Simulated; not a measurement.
# HgS3Bi2, PBE: a self-consistent calculation at fixed positions

Program: an electronic-structure code (development build), plane waves with its own PAW datasets. The system is an isolated atom, molecule or cluster in a periodic box.

## Input

Lengths are in Å, energies in eV and positions fractional. Keys for the starting density, mixing and convergence are left out.

```yaml
crystal:
  lattice:
    - [18.267178, 0.0, 0.0]
    - [0.0, 18.267178, 0.0]
    - [0.0, 0.0, 18.267178]
  atoms:
    - { symbol: Hg, position: [0.5, 0.5, 0.5] }
    - { symbol: S, position: [0.555273178, 0.5, 0.613135289] }
    - { symbol: S, position: [0.444726822, 0.5, 0.386864711] }
    - { symbol: Bi, position: [0.342840037, 0.393912535, 0.414939262] }
    - { symbol: S, position: [0.382947226, 0.393912535, 0.546361644] }
    - { symbol: Bi, position: [0.286899031, 0.5, 0.585060738] }
kpoints:
  mp_grid: { grid: [1, 1, 1], shift: [0.0, 0.0, 0.0] }
magnetization:
  spin_polarized: false
scf:
  occupations: { method: fermi_dirac }
  lower_state_search: "off"
hamiltonian:
  pseudopotentials: { kind: paw }
  xc: pbe
basis:
  ecutwfc: 420
```

## Result

- Free energy: -41309.1532 eV per cell, -6884.8589 eV per atom (its zero depends on the PAW datasets)
- Energy extrapolated to zero smearing: -41308.9933 eV per cell
- Valence electrons: 68
- k-points at the start of the run: 1
- Spin: not polarised

Electrons near each atom are the smooth valence density's integral over a sphere (radii in Å: Hg 1.40, S 1.32, Bi 1.40). The spheres may overlap, only waves up to 11 Å⁻¹ are summed, and the values aren't ionic charges.

| Atom | Electrons |
|---|---|
| Hg 1 | 18.72 |
| S 2 | 5.12 |
| S 3 | 5.23 |
| Bi 4 | 12.69 |
| S 5 | 5.16 |
| Bi 6 | 12.63 |

Long-wave Fourier components of the smooth valence density, as its integral over the cell times exp(-iG·r), in electrons:

| h k l | d, Å | Re | Im |
|---|---|---|---|
| 0 0 1 | 18.267 | -59.4 | 1.81 |
| 0 1 0 | 18.267 | -62.3 | -12.6 |
| 1 0 0 | 18.267 | -46.7 | -30.1 |
| 0 1 1 | 12.917 | 51.2 | 8.07 |
| 0 1 -1 | 12.917 | 57.9 | 13.9 |
| 1 0 1 | 12.917 | 40.9 | 26.8 |
| 1 0 -1 | 12.917 | 41.9 | 24.8 |
| 1 1 0 | 12.917 | 33.5 | 33.6 |
| 1 -1 0 | 12.917 | 53.0 | 18.7 |
| 1 1 1 | 10.547 | -28.8 | -26.5 |
| 1 1 -1 | 10.547 | -31.0 | -31.4 |
| 1 -1 1 | 10.547 | -49.0 | -19.1 |
| 1 -1 -1 | 10.547 | -44.6 | -12.6 |
| 0 0 2 | 9.134 | 38.2 | -3.18 |

This state isn't known to be the ground state.
